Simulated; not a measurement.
# Ru2O4, PBE with spin-orbit coupling: a self-consistent calculation at fixed positions

Program: an electronic-structure code (development build), plane waves with its own PAW datasets. The cell matches entry 1548818 of the Crystallography Open Database, at 1.009 times its volume per atom.

## Input

Lengths are in Å, energies in eV and positions fractional. Keys for the starting density, mixing and convergence are left out.

```yaml
crystal:
  lattice:
    - [4.505112, 0.0, 0.0]
    - [0.0, 4.505112, 0.0]
    - [0.0, 0.0, 3.115737]
  atoms:
    - { symbol: Ru, position: [0.0, 0.0, 0.0], spin: 2, spin_axis: [0.0, 0.0, 1.0] }
    - { symbol: Ru, position: [0.5, 0.5, 0.5], spin: 2, spin_axis: [0.0, 0.0, 1.0] }
    - { symbol: O, position: [0.3058, 0.3058, 0.0] }
    - { symbol: O, position: [0.1942, 0.8058, 0.5] }
    - { symbol: O, position: [0.6942, 0.6942, 0.0] }
    - { symbol: O, position: [0.8058, 0.1942, 0.5] }
kpoints:
  mp_grid: { grid: [4, 4, 6], shift: [0.5, 0.5, 0.5] }
magnetization:
  noncollinear: true
  spin_orbit: true
scf:
  occupations: { method: cold, width: 0.0532 }
hamiltonian:
  pseudopotentials: { kind: paw_fr }
  xc: pbe
basis:
  ecutwfc: 420
```

## Result

- Free energy: -14026.5442 eV per cell, -2337.7574 eV per atom (its zero depends on the PAW datasets)
- Energy extrapolated to zero smearing: -14026.5443 eV per cell
- Valence electrons: 56
- k-points at the start of the run: 9
- Spin: spinor wavefunctions
- Total spin moment of the cell: about (0.0, 0.0, 0.3) μB

Electrons near each atom are the smooth valence density's integral over a sphere (radii in Å: Ru 1.40, O 0.95). The spheres may overlap, only waves up to 11 Å⁻¹ are summed, and the values aren't ionic charges. The spin moments are the program's own, under a smooth weight round each atom that overlaps its neighbours', so an atom can show some of a neighbour's spin and they needn't add up to the total.

| Atom | Electrons | Spin moment (x, y, z), μB |
|---|---|---|
| Ru 1 | 15.81 | 0.00, 0.00, 0.09 |
| Ru 2 | 15.81 | 0.00, 0.00, 0.09 |
| O 3 | 5.73 | 0.00, 0.00, 0.03 |
| O 4 | 5.73 | 0.00, 0.00, 0.03 |
| O 5 | 5.73 | 0.00, 0.00, 0.03 |
| O 6 | 5.73 | 0.00, 0.00, 0.03 |

Long-wave Fourier components of the smooth valence density, as its integral over the cell times exp(-iG·r), in electrons:

| h k l | d, Å | Re | Im |
|---|---|---|---|
| 1 1 0 | 3.186 | 22.1 | 0.00 |
| 1 -1 0 | 3.186 | 22.1 | 0.00 |
| 0 1 1 | 2.563 | 10.8 | 0.00 |
| 0 1 -1 | 2.563 | 10.8 | 0.00 |
| 1 0 1 | 2.563 | 10.8 | 0.00 |
| 1 0 -1 | 2.563 | 10.8 | 0.00 |
| 0 2 0 | 2.253 | 3.33 | 0.00 |
| 2 0 0 | 2.253 | 3.33 | 0.00 |
| 1 1 1 | 2.227 | -12.0 | 0.00 |
| 1 1 -1 | 2.227 | -12.0 | 0.00 |
| 1 -1 1 | 2.227 | 12.0 | 0.00 |
| 1 -1 -1 | 2.227 | 12.0 | 0.00 |
| 1 2 0 | 2.015 | 7.42 | 0.00 |
| 1 -2 0 | 2.015 | -7.42 | 0.00 |

This state isn't known to be the ground state.
